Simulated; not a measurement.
# Cs2Y2Cd2Se6, r2SCAN: a self-consistent calculation at fixed positions

Program: an electronic-structure code (development build), plane waves with its own PAW datasets. The cell matches entry 4313788 of the Crystallography Open Database, at 0.982 times its volume per atom.

## Input

Lengths are in Å, energies in eV and positions fractional. Keys for the starting density, mixing and convergence are left out.

```yaml
crystal:
  lattice:
    - [2.10648484, 7.86167216, 0.0]
    - [2.10648484, -7.86167216, 0.0]
    - [0.0, 0.0, -10.99699787]
  atoms:
    - { symbol: Cs, position: [0.74239, 0.25761, 0.75] }
    - { symbol: Cs, position: [0.25761, 0.74239, 0.25] }
    - { symbol: "Y", position: [0.0, 0.0, 0.0] }
    - { symbol: "Y", position: [0.0, 0.0, 0.5] }
    - { symbol: Cd, position: [0.45766, 0.54234, 0.75] }
    - { symbol: Cd, position: [0.54234, 0.45766, 0.25] }
    - { symbol: Se, position: [0.37962, 0.62038, 0.95493] }
    - { symbol: Se, position: [0.62038, 0.37962, 0.45493] }
    - { symbol: Se, position: [0.62038, 0.37962, 0.04507] }
    - { symbol: Se, position: [0.37962, 0.62038, 0.54507] }
    - { symbol: Se, position: [0.05921, 0.94079, 0.75] }
    - { symbol: Se, position: [0.94079, 0.05921, 0.25] }
kpoints:
  mp_grid: { grid: [5, 5, 2], shift: [0.5, 0.5, 0.5] }
magnetization:
  spin_polarized: false
scf:
  occupations: { method: gaussian, width: 0.0227 }
  lower_state_search: "off"
hamiltonian:
  pseudopotentials: { kind: paw }
  xc: r2scan
basis:
  ecutwfc: 500
```

## Result

- Free energy: -68515.7006 eV per cell, -5709.6417 eV per atom (its zero depends on the PAW datasets)
- Energy extrapolated to zero smearing: -68515.7006 eV per cell
- Valence electrons: 176
- k-points at the start of the run: 9
- Spin: not polarised

Electrons near each atom are the smooth valence density's integral over a sphere (radii in Å: Cs 1.40, Y 1.40, Cd 1.40, Se 1.40). The spheres may overlap, only waves up to 11 Å⁻¹ are summed, and the values aren't ionic charges.

| Atom | Electrons |
|---|---|
| Cs 1 | 6.70 |
| Cs 2 | 6.70 |
| Y 3 | 8.76 |
| Y 4 | 8.76 |
| Cd 5 | 18.90 |
| Cd 6 | 18.90 |
| Se 7 | 15.13 |
| Se 8 | 15.13 |
| Se 9 | 15.13 |
| Se 10 | 15.13 |
| Se 11 | 15.17 |
| Se 12 | 15.17 |

Long-wave Fourier components of the smooth valence density, as its integral over the cell times exp(-iG·r), in electrons:

| h k l | d, Å | Re | Im |
|---|---|---|---|
| 1 -1 0 | 7.862 | 62.0 | 0.00 |
| 1 -1 1 | 6.396 | -13.6 | 0.00 |
| 1 -1 -1 | 6.396 | 13.6 | 0.00 |
| 0 0 2 | 5.498 | -10.9 | 0.00 |
| 1 -1 2 | 4.506 | -20.0 | 0.00 |
| 1 -1 -2 | 4.506 | -20.0 | 0.00 |
| 0 1 0 | 4.069 | -30.7 | 0.00 |
| 1 0 0 | 4.069 | -30.7 | 0.00 |
| 2 -2 0 | 3.931 | -10.9 | 0.00 |
| 0 1 1 | 3.817 | -18.0 | 0.00 |
| 0 1 -1 | 3.817 | 18.0 | 0.00 |
| 1 0 1 | 3.817 | 18.0 | 0.00 |
| 1 0 -1 | 3.817 | -18.0 | 0.00 |
| 2 -2 1 | 3.701 | -5.04 | 0.00 |

This state isn't known to be the ground state.
